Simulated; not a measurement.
# Sb2Rb2Ag2, PBE0: a self-consistent calculation at fixed positions

Program: an electronic-structure code (development build), plane waves with its own PAW datasets. The cell is a known structure type with other elements put in, at an estimated volume. It was generated, and needn't be a real material.

## Input

Lengths are in Å, energies in eV and positions fractional. Keys for the starting density, mixing and convergence are left out.

```yaml
crystal:
  lattice:
    - [4.794901, 0.0, 0.0]
    - [0.0, 4.794901, 0.0]
    - [0.0, 0.0, 8.575283]
  atoms:
    - { symbol: Sb, position: [0.0, 0.5, 0.178] }
    - { symbol: Sb, position: [0.5, 0.0, 0.822] }
    - { symbol: Rb, position: [0.0, 0.5, 0.646] }
    - { symbol: Rb, position: [0.5, 0.0, 0.354] }
    - { symbol: Ag, position: [0.0, 0.0, 0.0] }
    - { symbol: Ag, position: [0.5, 0.5, 0.0] }
kpoints:
  mp_grid: { grid: [3, 3, 1], shift: [0, 0, 0] }
magnetization:
  spin_polarized: false
scf:
  occupations: { method: gaussian, width: 0.0327 }
hamiltonian:
  pseudopotentials: { kind: paw }
  xc: pbe0
basis:
  ecutwfc: 420
```

## Result

The hybrid ran on the mesh above. Its free energy and density were then corrected to a 4×4×2 mesh, by adding the change that a PBE run showed between the two meshes.

- Free energy: -34702.7894 eV per cell, -5783.7982 eV per atom (its zero depends on the PAW datasets)
- Valence electrons: 86
- k-points at the start of the run: 3
- Spin: not polarised

Electrons near each atom are the smooth valence density's integral over a sphere (radii in Å: Sb 1.40, Rb 1.40, Ag 1.40). The spheres may overlap, only waves up to 11 Å⁻¹ are summed, and the values aren't ionic charges.

| Atom | Electrons |
|---|---|
| Sb 1 | 13.08 |
| Sb 2 | 13.08 |
| Rb 3 | 7.47 |
| Rb 4 | 7.47 |
| Ag 5 | 18.04 |
| Ag 6 | 18.04 |

Long-wave Fourier components of the smooth valence density, as its integral over the cell times exp(-iG·r), in electrons:

| h k l | d, Å | Re | Im |
|---|---|---|---|
| 0 0 1 | 8.575 | 38.6 | 0.00 |
| 0 0 2 | 4.288 | 13.4 | 0.00 |
| 0 1 1 | 4.185 | 0.00 | 10.9 |
| 0 1 -1 | 4.185 | 0.00 | -10.9 |
| 1 0 1 | 4.185 | 0.00 | -10.9 |
| 1 0 -1 | 4.185 | 0.00 | 10.9 |
| 1 1 0 | 3.390 | -1.72 | 0.00 |
| 1 -1 0 | 3.390 | -1.72 | 0.00 |
| 0 1 2 | 3.196 | 0.00 | 23.2 |
| 0 1 -2 | 3.196 | 0.00 | -23.2 |
| 1 0 2 | 3.196 | 0.00 | -23.2 |
| 1 0 -2 | 3.196 | 0.00 | 23.2 |
| 1 1 1 | 3.153 | 23.6 | 0.00 |
| 1 1 -1 | 3.153 | 23.6 | 0.00 |

This state isn't known to be the ground state.
